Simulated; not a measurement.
# Te2Sc6, r2SCAN: a self-consistent calculation at fixed positions

Program: an electronic-structure code (development build), plane waves with its own PAW datasets. The cell is a crystal's, with a point defect. It was generated, and needn't be a real material.

## Input

Lengths are in Å, energies in eV and positions fractional. Keys for the starting density, mixing and convergence are left out.

```yaml
crystal:
  lattice:
    - [7.648578, 0.008896, 0.013615]
    - [-3.816585, 6.640777, -0.016538]
    - [0.006898, -0.005692, 3.898784]
  atoms:
    - { symbol: Te, position: [0.311532, 0.7055, 0.002053] }
    - { symbol: Te, position: [0.666858, 0.348992, 0.076166] }
    - { symbol: Sc, position: [0.60239, 0.99615, 0.569226] }
    - { symbol: Sc, position: [0.421921, 0.412888, 0.550745] }
    - { symbol: Sc, position: [0.019512, 0.595896, 0.555472] }
    - { symbol: Sc, position: [0.249569, 0.979074, 0.937588] }
    - { symbol: Sc, position: [0.72928, 0.720748, 0.92616] }
    - { symbol: Sc, position: [0.010852, 0.283534, 0.993308] }
kpoints:
  mp_grid: { grid: [3, 3, 5], shift: [0.0, 0.5, 0.0] }
magnetization:
  spin_polarized: false
scf:
  occupations: { method: fermi_dirac }
  lower_state_search: "off"
hamiltonian:
  pseudopotentials: { kind: paw }
  xc: r2scan
basis:
  ecutwfc: 500
```

## Result

- Free energy: -26834.5218 eV per cell, -3354.3152 eV per atom (its zero depends on the PAW datasets)
- Energy extrapolated to zero smearing: -26834.3777 eV per cell
- Valence electrons: 98
- k-points at the start of the run: 23
- Spin: not polarised

Electrons near each atom are the smooth valence density's integral over a sphere (radii in Å: Te 1.40, Sc 1.40). The spheres may overlap, only waves up to 11 Å⁻¹ are summed, and the values aren't ionic charges.

| Atom | Electrons |
|---|---|
| Te 1 | 14.53 |
| Te 2 | 14.34 |
| Sc 3 | 9.48 |
| Sc 4 | 9.51 |
| Sc 5 | 9.68 |
| Sc 6 | 9.71 |
| Sc 7 | 9.52 |
| Sc 8 | 9.44 |

Long-wave Fourier components of the smooth valence density, as its integral over the cell times exp(-iG·r), in electrons:

| h k l | d, Å | Re | Im |
|---|---|---|---|
| 0 1 0 | 6.645 | -12.8 | 4.11 |
| 1 0 0 | 6.636 | -10.5 | -1.53 |
| 1 -1 0 | 6.622 | -16.3 | -3.70 |
| 0 0 1 | 3.899 | 21.4 | 9.52 |
| 1 1 0 | 3.837 | 6.13 | -3.51 |
| 1 -2 0 | 3.830 | 0.81 | 7.30 |
| 2 -1 0 | 3.824 | 0.23 | 9.66 |
| 0 1 -1 | 3.367 | 7.40 | -1.61 |
| 1 -1 1 | 3.366 | -5.89 | 0.05 |
| 1 0 1 | 3.364 | 5.05 | -1.81 |
| 1 0 -1 | 3.359 | -1.36 | -2.64 |
| 0 1 1 | 3.358 | -6.90 | 6.13 |
| 1 -1 -1 | 3.353 | -1.20 | -4.77 |
| 0 2 0 | 3.323 | -5.57 | 6.46 |

This state isn't known to be the ground state.
